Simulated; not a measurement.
# O6Bi2Ag2, LDA: a self-consistent calculation at fixed positions

Program: an electronic-structure code (development build), plane waves with its own PAW datasets. The cell matches entry 1509237 of the Crystallography Open Database, at 1.008 times its volume per atom.

## Input

Lengths are in Å, energies in eV and positions fractional. Keys for the starting density, mixing and convergence are left out.

```yaml
crystal:
  lattice:
    - [5.655118, 0.0, 0.0]
    - [-2.827559, 4.897477, 0.0]
    - [0.0, -3.264981, 5.386116]
  atoms:
    - { symbol: O, position: [0.5375, 0.479, 0.7815] }
    - { symbol: O, position: [0.3025, 0.84, 0.7815] }
    - { symbol: O, position: [0.9415, 0.244, 0.7815] }
    - { symbol: O, position: [0.4625, 0.521, 0.2185] }
    - { symbol: O, position: [0.6975, 0.16, 0.2185] }
    - { symbol: O, position: [0.0585, 0.756, 0.2185] }
    - { symbol: Bi, position: [0.3404, 0.6808, 0.0212] }
    - { symbol: Bi, position: [0.6596, 0.3192, 0.9788] }
    - { symbol: Ag, position: [0.1312, 0.2624, 0.3936] }
    - { symbol: Ag, position: [0.8688, 0.7376, 0.6064] }
kpoints:
  mp_grid: { grid: [4, 4, 4], shift: [0.0, 0.0, 0.0] }
magnetization:
  spin_polarized: false
scf:
  occupations: { method: fermi_dirac }
  lower_state_search: "off"
hamiltonian:
  pseudopotentials: { kind: paw }
  xc: lda
basis:
  ecutwfc: 420
```

## Result

- Free energy: -42409.6269 eV per cell, -4240.9627 eV per atom (its zero depends on the PAW datasets)
- Energy extrapolated to zero smearing: -42409.5990 eV per cell
- Valence electrons: 104
- k-points at the start of the run: 14
- Spin: not polarised

Electrons near each atom are the smooth valence density's integral over a sphere (radii in Å: O 0.95, Bi 1.40, Ag 1.40). The spheres may overlap, only waves up to 11 Å⁻¹ are summed, and the values aren't ionic charges.

| Atom | Electrons |
|---|---|
| O 1 | 5.59 |
| O 2 | 5.59 |
| O 3 | 5.59 |
| O 4 | 5.59 |
| O 5 | 5.59 |
| O 6 | 5.59 |
| Bi 7 | 13.15 |
| Bi 8 | 13.15 |
| Ag 9 | 17.82 |
| Ag 10 | 17.82 |

Long-wave Fourier components of the smooth valence density, as its integral over the cell times exp(-iG·r), in electrons:

| h k l | d, Å | Re | Im |
|---|---|---|---|
| 0 0 1 | 5.386 | 3.80 | 0.00 |
| 0 1 -1 | 4.687 | 5.84 | 0.00 |
| 1 0 0 | 4.687 | 5.84 | 0.00 |
| 1 -1 0 | 4.687 | 5.84 | 0.00 |
| 0 1 0 | 4.188 | -15.3 | 0.00 |
| 1 0 -1 | 4.188 | -15.3 | 0.00 |
| 1 -1 1 | 4.188 | -15.3 | 0.00 |
| 0 1 -2 | 3.116 | -33.5 | 0.00 |
| 1 0 1 | 3.116 | -33.5 | 0.00 |
| 1 -1 -1 | 3.116 | -33.5 | 0.00 |
| 1 1 -1 | 2.828 | 27.1 | 0.00 |
| 1 -2 1 | 2.828 | 27.1 | 0.00 |
| 2 -1 0 | 2.828 | 27.1 | 0.00 |
| 0 1 1 | 2.697 | -15.5 | 0.00 |

This state isn't known to be the ground state.
